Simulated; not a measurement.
# Ti2O4, a composed functional: a self-consistent calculation at fixed positions

Program: an electronic-structure code (development build), plane waves with its own PAW datasets. The cell matches entry 1530151 of the Crystallography Open Database, at 1.000 times its volume per atom.

## Input

Lengths are in Å, energies in eV and positions fractional. Keys for the starting density, mixing and convergence are left out.

```yaml
crystal:
  lattice:
    - [-1.89, 1.89, 4.755]
    - [1.89, -1.89, 4.755]
    - [1.89, 1.89, -4.755]
  atoms:
    - { symbol: Ti, position: [0.0, 0.0, 0.0] }
    - { symbol: Ti, position: [0.75, 0.25, 0.5] }
    - { symbol: O, position: [0.1775, 0.1775, 0.0] }
    - { symbol: O, position: [0.9275, 0.4275, 0.5] }
    - { symbol: O, position: [0.5725, 0.0725, 0.5] }
    - { symbol: O, position: [0.8225, 0.8225, 0.0] }
kpoints:
  mp_grid: { grid: [3, 3, 4], shift: [0, 0, 0] }
magnetization:
  spin_polarized: false
scf:
  occupations: { method: fermi_dirac }
hamiltonian:
  pseudopotentials: { kind: paw }
  xc: { preset: r2scan0, exx: 0.153 }
basis:
  ecutwfc: 500
```

## Result

The hybrid ran on the mesh above. Its free energy and density were then corrected to a 5×5×7 mesh, by adding the change that an r2SCAN run showed between the two meshes.

- Free energy: -7285.4897 eV per cell, -1214.2483 eV per atom (its zero depends on the PAW datasets)
- Valence electrons: 48
- k-points at the start of the run: 14
- Spin: not polarised

Electrons near each atom are the smooth valence density's integral over a sphere (radii in Å: Ti 1.40, O 0.95). The spheres may overlap, only waves up to 11 Å⁻¹ are summed, and the values aren't ionic charges.

| Atom | Electrons |
|---|---|
| Ti 1 | 12.97 |
| Ti 2 | 12.97 |
| O 3 | 5.97 |
| O 4 | 5.97 |
| O 5 | 5.97 |
| O 6 | 5.97 |

Long-wave Fourier components of the smooth valence density, as its integral over the cell times exp(-iG·r), in electrons:

| h k l | d, Å | Re | Im |
|---|---|---|---|
| 1 0 -1 | 3.513 | 12.3 | -12.3 |
| 0 1 0 | 3.513 | 12.3 | -12.3 |
| 0 1 -1 | 3.513 | 12.3 | 12.3 |
| 1 0 0 | 3.513 | 12.3 | 12.3 |
| 2 1 -2 | 2.429 | -1.72 | -1.72 |
| 1 2 -2 | 2.429 | -1.72 | 1.72 |
| 1 2 -1 | 2.429 | -1.72 | -1.72 |
| 2 1 -1 | 2.429 | -1.72 | 1.72 |
| 2 2 -2 | 2.377 | 7.66 | 0.00 |
| 2 0 -1 | 2.330 | 2.32 | 0.00 |
| 0 2 -1 | 2.330 | 2.32 | 0.00 |
| 1 1 0 | 2.330 | 2.32 | 0.00 |
| 1 1 -2 | 2.330 | 2.32 | 0.00 |
| 1 -1 1 | 1.890 | 20.5 | 0.00 |

This state isn't known to be the ground state.
